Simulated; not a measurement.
# Tm4S6, PBE: a self-consistent calculation at fixed positions

Program: an electronic-structure code (development build), plane waves with its own PAW datasets. The cell is strained, with displaced atoms. It was generated, and needn't be a real material.

## Input

Lengths are in Å, energies in eV and positions fractional. Keys for the starting density, mixing and convergence are left out.

```yaml
crystal:
  lattice:
    - [6.749426, 0.020396, 0.134655]
    - [-3.247885, 1.694393, 6.017015]
    - [-3.392377, -5.653325, 0.10281]
  atoms:
    - { symbol: Tm, position: [0.690532, 0.066429, 0.33738] }
    - { symbol: Tm, position: [0.276111, 0.450694, 0.12072] }
    - { symbol: Tm, position: [0.30782, 0.938823, 0.661534] }
    - { symbol: Tm, position: [0.699904, 0.56286, 0.817766] }
    - { symbol: S, position: [0.803535, 0.777244, 0.269169] }
    - { symbol: S, position: [0.206375, 0.759274, 0.962851] }
    - { symbol: S, position: [0.476695, 0.745848, 0.539655] }
    - { symbol: S, position: [0.206994, 0.256159, 0.735997] }
    - { symbol: S, position: [0.790871, 0.250534, 0.021972] }
    - { symbol: S, position: [0.503885, 0.252172, 0.439439] }
kpoints:
  mp_grid: { grid: [4, 3, 4], shift: [0.5, 0.0, 0.5] }
magnetization:
  spin_polarized: false
scf:
  occupations: { method: fermi_dirac }
  lower_state_search: "off"
hamiltonian:
  pseudopotentials: { kind: paw }
  xc: pbe
basis:
  ecutwfc: 420
```

## Result

- Free energy: -57073.8499 eV per cell, -5707.3850 eV per atom (its zero depends on the PAW datasets)
- Energy extrapolated to zero smearing: -57073.1030 eV per cell
- Valence electrons: 128
- k-points at the start of the run: 24
- Spin: not polarised

Electrons near each atom are the smooth valence density's integral over a sphere (radii in Å: Tm 1.40, S 1.32). The spheres may overlap, only waves up to 11 Å⁻¹ are summed, and the values aren't ionic charges.

| Atom | Electrons |
|---|---|
| Tm 1 | 20.96 |
| Tm 2 | 20.95 |
| Tm 3 | 20.98 |
| Tm 4 | 20.94 |
| S 5 | 5.33 |
| S 6 | 5.53 |
| S 7 | 5.51 |
| S 8 | 5.35 |
| S 9 | 5.45 |
| S 10 | 5.44 |

Long-wave Fourier components of the smooth valence density, as its integral over the cell times exp(-iG·r), in electrons:

| h k l | d, Å | Re | Im |
|---|---|---|---|
| 0 1 0 | 6.129 | 0.05 | 0.92 |
| 1 0 -1 | 5.545 | 1.93 | -3.02 |
| 0 0 1 | 5.480 | 1.09 | 4.23 |
| 1 -1 0 | 5.405 | -6.12 | 2.29 |
| 1 0 0 | 5.034 | -27.2 | -1.42 |
| 1 -1 -1 | 4.902 | -27.5 | 1.00 |
| 0 1 -1 | 4.683 | -19.5 | 2.92 |
| 0 1 1 | 3.670 | -52.9 | -4.99 |
| 1 1 -1 | 3.612 | -57.5 | 5.01 |
| 1 -2 0 | 3.487 | -54.9 | -5.59 |
| 2 -1 -1 | 3.373 | 55.4 | 0.32 |
| 1 0 -2 | 3.293 | 58.3 | -9.79 |
| 1 -1 1 | 3.271 | 54.5 | 10.1 |
| 1 1 0 | 3.196 | -1.65 | 0.54 |

This state isn't known to be the ground state.
